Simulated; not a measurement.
# Ga2K6, PBE with spin-orbit coupling: a self-consistent calculation at fixed positions

Program: an electronic-structure code (development build), plane waves with its own PAW datasets. The cell is a known structure type with other elements put in, at an estimated volume. It was generated, and needn't be a real material.

## Input

Lengths are in Å, energies in eV and positions fractional. Keys for the starting density, mixing and convergence are left out.

```yaml
crystal:
  lattice:
    - [2.947144, 5.104598, 0.0]
    - [-2.947144, 5.104598, 0.0]
    - [0.0, 0.0, 10.430923]
  atoms:
    - { symbol: Ga, position: [0.3333, 0.3334, 0.25] }
    - { symbol: Ga, position: [0.6666, 0.6667, 0.75] }
    - { symbol: K, position: [0.0, 0.0, 0.25] }
    - { symbol: K, position: [0.0, 0.0, 0.75] }
    - { symbol: K, position: [0.3333, 0.3334, 0.583] }
    - { symbol: K, position: [0.6666, 0.6667, 0.083] }
    - { symbol: K, position: [0.3333, 0.3334, 0.917] }
    - { symbol: K, position: [0.6667, 0.6667, 0.417] }
kpoints:
  mp_grid: { grid: [4, 4, 2], shift: [0.0, 0.0, 0.5] }
magnetization:
  noncollinear: true
  spin_orbit: true
scf:
  occupations: { method: fermi_dirac, width: 0.0337 }
hamiltonian:
  pseudopotentials: { kind: paw_fr }
  xc: pbe
basis:
  ecutwfc: 420
```

## Result

- Free energy: -16791.5708 eV per cell, -2098.9464 eV per atom (its zero depends on the PAW datasets)
- Energy extrapolated to zero smearing: -16791.5494 eV per cell
- Valence electrons: 80
- k-points at the start of the run: 16
- Spin: spinor wavefunctions, with every site's spin moment under 0.01 μB

Electrons near each atom are the smooth valence density's integral over a sphere (radii in Å: Ga 1.40, K 1.40). The spheres may overlap, only waves up to 11 Å⁻¹ are summed, and the values aren't ionic charges.

| Atom | Electrons |
|---|---|
| Ga 1 | 11.72 |
| Ga 2 | 11.72 |
| K 3 | 7.84 |
| K 4 | 7.84 |
| K 5 | 7.83 |
| K 6 | 7.83 |
| K 7 | 7.83 |
| K 8 | 7.83 |

Long-wave Fourier components of the smooth valence density, as its integral over the cell times exp(-iG·r), in electrons:

| h k l | d, Å | Re | Im |
|---|---|---|---|
| 0 0 2 | 5.215 | -22.8 | 0.00 |
| 0 1 0 | 5.105 | -11.4 | 0.01 |
| 1 0 0 | 5.105 | -11.4 | -0.01 |
| 1 1 0 | 5.105 | -11.4 | 0.00 |
| 0 1 1 | 4.585 | -7.52 | 0.00 |
| 0 1 -1 | 4.585 | 7.52 | 0.00 |
| 1 0 1 | 4.585 | -7.53 | -0.01 |
| 1 0 -1 | 4.585 | 7.52 | 0.00 |
| 1 1 1 | 4.585 | 7.53 | 0.00 |
| 1 1 -1 | 4.585 | -7.52 | 0.00 |
| 0 1 2 | 3.648 | -7.62 | 0.00 |
| 0 1 -2 | 3.648 | -7.62 | 0.00 |
| 1 0 2 | 3.648 | -7.62 | 0.00 |
| 1 0 -2 | 3.648 | -7.62 | 0.00 |

A later search on this cell and these settings reached a state 1.0 meV per atom lower, so the state above isn't the ground state.
